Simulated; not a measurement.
# Ti6C4Al2, PBE: a self-consistent calculation at fixed positions

Program: an electronic-structure code (development build), plane waves with its own PAW datasets. The cell is a slab in vacuum. It was generated, and needn't be a real material.

## Input

Lengths are in Å, energies in eV and positions fractional. Keys for the starting density, mixing and convergence are left out.

```yaml
crystal:
  lattice:
    - [18.492156, 0.0, 0.0]
    - [0.130168, 3.065561, 0.0]
    - [0.0, 0.0, 12.963249]
  atoms:
    - { symbol: Ti, position: [0.999543, 0.441714, 0.185353] }
    - { symbol: Ti, position: [0.502778, 0.397165, 0.149712] }
    - { symbol: C, position: [0.573073, 0.434197, 0.047301] }
    - { symbol: C, position: [0.074038, 0.900966, 0.099939] }
    - { symbol: C, position: [0.943619, 0.384956, 0.039383] }
    - { symbol: C, position: [0.430127, 0.916304, 0.098413] }
    - { symbol: Ti, position: [0.118358, 0.434983, 0.026104] }
    - { symbol: Ti, position: [0.632656, 0.880192, 0.103934] }
    - { symbol: Ti, position: [0.374497, 0.382008, 0.047183] }
    - { symbol: Ti, position: [0.867459, 0.892722, 0.09787] }
    - { symbol: Al, position: [0.259151, 0.368508, 0.173322] }
    - { symbol: Al, position: [0.751339, 0.345254, 0.172199] }
kpoints:
  mp_grid: { grid: [1, 6, 1], shift: [0.0, 0.0, 0.0] }
magnetization:
  spin_polarized: false
scf:
  occupations: { method: fermi_dirac }
  lower_state_search: "off"
hamiltonian:
  pseudopotentials: { kind: paw }
  xc: pbe
basis:
  ecutwfc: 420
```

## Result

- Free energy: -17063.5316 eV per cell, -1421.9610 eV per atom (its zero depends on the PAW datasets)
- Energy extrapolated to zero smearing: -17063.2722 eV per cell
- Valence electrons: 94
- k-points at the start of the run: 4
- Spin: not polarised

Electrons near each atom are the smooth valence density's integral over a sphere (radii in Å: Ti 1.40, C 1.06, Al 1.40). The spheres may overlap, only waves up to 11 Å⁻¹ are summed, and the values aren't ionic charges.

| Atom | Electrons |
|---|---|
| Ti 1 | 10.76 |
| Ti 2 | 11.37 |
| C 3 | 3.83 |
| C 4 | 3.73 |
| C 5 | 3.42 |
| C 6 | 3.92 |
| Ti 7 | 11.08 |
| Ti 8 | 11.09 |
| Ti 9 | 11.27 |
| Ti 10 | 10.76 |
| Al 11 | 1.71 |
| Al 12 | 1.94 |

Long-wave Fourier components of the smooth valence density, as its integral over the cell times exp(-iG·r), in electrons:

| h k l | d, Å | Re | Im |
|---|---|---|---|
| 1 0 0 | 18.476 | 0.32 | 1.14 |
| 0 0 1 | 12.963 | 69.1 | -50.6 |
| 1 0 1 | 10.612 | 3.97 | -1.17 |
| 1 0 -1 | 10.612 | -6.68 | -1.55 |
| 2 0 0 | 9.238 | 26.1 | -0.62 |
| 2 0 1 | 7.523 | 17.3 | -18.2 |
| 2 0 -1 | 7.523 | 15.8 | 16.8 |
| 0 0 2 | 6.482 | 20.8 | -61.5 |
| 3 0 0 | 6.159 | 2.08 | -2.47 |
| 1 0 2 | 6.116 | 4.68 | -2.46 |
| 1 0 -2 | 6.116 | -8.80 | -11.2 |
| 3 0 1 | 5.563 | 1.46 | -6.46 |
| 3 0 -1 | 5.563 | -2.32 | -0.97 |
| 2 0 2 | 5.306 | -0.55 | -19.6 |

This state isn't known to be the ground state.
